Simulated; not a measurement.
# Mg2Cd6, PBE: a self-consistent calculation at fixed positions

Program: an electronic-structure code (development build), plane waves with its own PAW datasets. The cell is strained, with displaced atoms. It was generated, and needn't be a real material.

## Input

Lengths are in Å, energies in eV and positions fractional. Keys for the starting density, mixing and convergence are left out.

```yaml
crystal:
  lattice:
    - [6.151231, 0.045825, -0.014409]
    - [-3.035929, 5.280055, 0.028391]
    - [-0.011661, 0.019799, 5.028413]
  atoms:
    - { symbol: Mg, position: [0.30283, 0.665488, 0.222089] }
    - { symbol: Mg, position: [0.682959, 0.337619, 0.75964] }
    - { symbol: Cd, position: [0.820666, 0.644419, 0.265428] }
    - { symbol: Cd, position: [0.176296, 0.825538, 0.738326] }
    - { symbol: Cd, position: [0.33969, 0.161813, 0.277692] }
    - { symbol: Cd, position: [0.137862, 0.303619, 0.755809] }
    - { symbol: Cd, position: [0.821635, 0.144492, 0.248163] }
    - { symbol: Cd, position: [0.662686, 0.847419, 0.766464] }
kpoints:
  mp_grid: { grid: [4, 4, 4], shift: [0.5, 0.0, 0.5] }
magnetization:
  spin_polarized: false
scf:
  occupations: { method: fermi_dirac }
  lower_state_search: "off"
hamiltonian:
  pseudopotentials: { kind: paw }
  xc: pbe
basis:
  ecutwfc: 420
```

## Result

- Free energy: -53374.4090 eV per cell, -6671.8011 eV per atom (its zero depends on the PAW datasets)
- Energy extrapolated to zero smearing: -53374.3546 eV per cell
- Valence electrons: 140
- k-points at the start of the run: 32
- Spin: not polarised

Electrons near each atom are the smooth valence density's integral over a sphere (radii in Å: Mg 1.40, Cd 1.40). The spheres may overlap, only waves up to 11 Å⁻¹ are summed, and the values aren't ionic charges.

| Atom | Electrons |
|---|---|
| Mg 1 | 8.92 |
| Mg 2 | 8.92 |
| Cd 3 | 18.79 |
| Cd 4 | 18.82 |
| Cd 5 | 18.79 |
| Cd 6 | 18.79 |
| Cd 7 | 18.81 |
| Cd 8 | 18.80 |

Long-wave Fourier components of the smooth valence density, as its integral over the cell times exp(-iG·r), in electrons:

| h k l | d, Å | Re | Im |
|---|---|---|---|
| 1 0 0 | 5.355 | 9.35 | 2.40 |
| 0 1 0 | 5.302 | 12.4 | -1.41 |
| 1 -1 0 | 5.286 | 2.59 | 0.76 |
| 0 0 1 | 5.028 | -1.27 | 0.31 |
| 1 0 -1 | 3.666 | -13.4 | -0.83 |
| 1 0 1 | 3.666 | 11.9 | 5.03 |
| 0 1 1 | 3.663 | -12.2 | 3.96 |
| 1 -1 -1 | 3.658 | 14.5 | 8.54 |
| 0 1 -1 | 3.634 | 10.0 | -1.00 |
| 1 -1 1 | 3.629 | -17.3 | 5.98 |
| 1 1 0 | 3.085 | -12.4 | -3.69 |
| 2 -1 0 | 3.075 | -13.5 | 5.84 |
| 1 -2 0 | 3.045 | -12.5 | 12.5 |
| 2 0 0 | 2.678 | -45.5 | -3.50 |

This state isn't known to be the ground state.
